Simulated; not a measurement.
# N2SbTh2, PBE: a self-consistent calculation at fixed positions

Program: an electronic-structure code (development build), plane waves with its own PAW datasets. The cell is strained, with displaced atoms. It was generated, and needn't be a real material.

## Input

Lengths are in Å, energies in eV and positions fractional. Keys for the starting density, mixing and convergence are left out.

```yaml
crystal:
  lattice:
    - [-0.035321, 4.080463, -0.066311]
    - [4.064651, -0.035321, 0.052622]
    - [1.926486, 2.133689, -6.841734]
  atoms:
    - { symbol: "N", position: [0.281812, 0.82412, 0.459887] }
    - { symbol: "N", position: [0.762658, 0.233281, 0.465805] }
    - { symbol: Sb, position: [0.024167, 0.018593, 0.017478] }
    - { symbol: Th, position: [0.321253, 0.356209, 0.317018] }
    - { symbol: Th, position: [0.630898, 0.600552, 0.676752] }
kpoints:
  mp_grid: { grid: [5, 5, 3], shift: [0.0, 0.0, 0.5] }
magnetization:
  spin_polarized: false
scf:
  occupations: { method: fermi_dirac }
  lower_state_search: "off"
hamiltonian:
  pseudopotentials: { kind: paw }
  xc: pbe
basis:
  ecutwfc: 420
```

## Result

- Free energy: -33725.7138 eV per cell, -6745.1428 eV per atom (its zero depends on the PAW datasets)
- Energy extrapolated to zero smearing: -33725.6819 eV per cell
- Valence electrons: 49
- k-points at the start of the run: 38
- Spin: not polarised

Electrons near each atom are the smooth valence density's integral over a sphere (radii in Å: N 1.02, Sb 1.40, Th 1.40). The spheres may overlap, only waves up to 11 Å⁻¹ are summed, and the values aren't ionic charges.

| Atom | Electrons |
|---|---|
| N 1 | 4.94 |
| N 2 | 4.95 |
| Sb 3 | 13.08 |
| Th 4 | 8.89 |
| Th 5 | 8.52 |

Long-wave Fourier components of the smooth valence density, as its integral over the cell times exp(-iG·r), in electrons:

| h k l | d, Å | Re | Im |
|---|---|---|---|
| 0 0 1 | 6.830 | -4.03 | -3.91 |
| 1 0 1 | 3.943 | 4.84 | -3.73 |
| 0 1 0 | 3.922 | 4.58 | -2.93 |
| 1 0 0 | 3.874 | 3.63 | -2.66 |
| 0 1 1 | 3.868 | 4.61 | -3.01 |
| 0 0 2 | 3.415 | 10.3 | 1.19 |
| 1 0 2 | 3.088 | 16.4 | -1.74 |
| 0 1 -1 | 3.071 | 14.6 | 1.58 |
| 0 1 2 | 2.994 | 17.5 | -1.09 |
| 1 0 -1 | 2.991 | 16.9 | 0.36 |
| 1 -1 0 | 2.903 | 9.02 | -0.48 |
| 1 1 1 | 2.855 | 7.88 | -0.52 |
| 1 -1 1 | 2.712 | 12.6 | 0.44 |
| 1 1 2 | 2.638 | 9.23 | -4.11 |

This state isn't known to be the ground state.
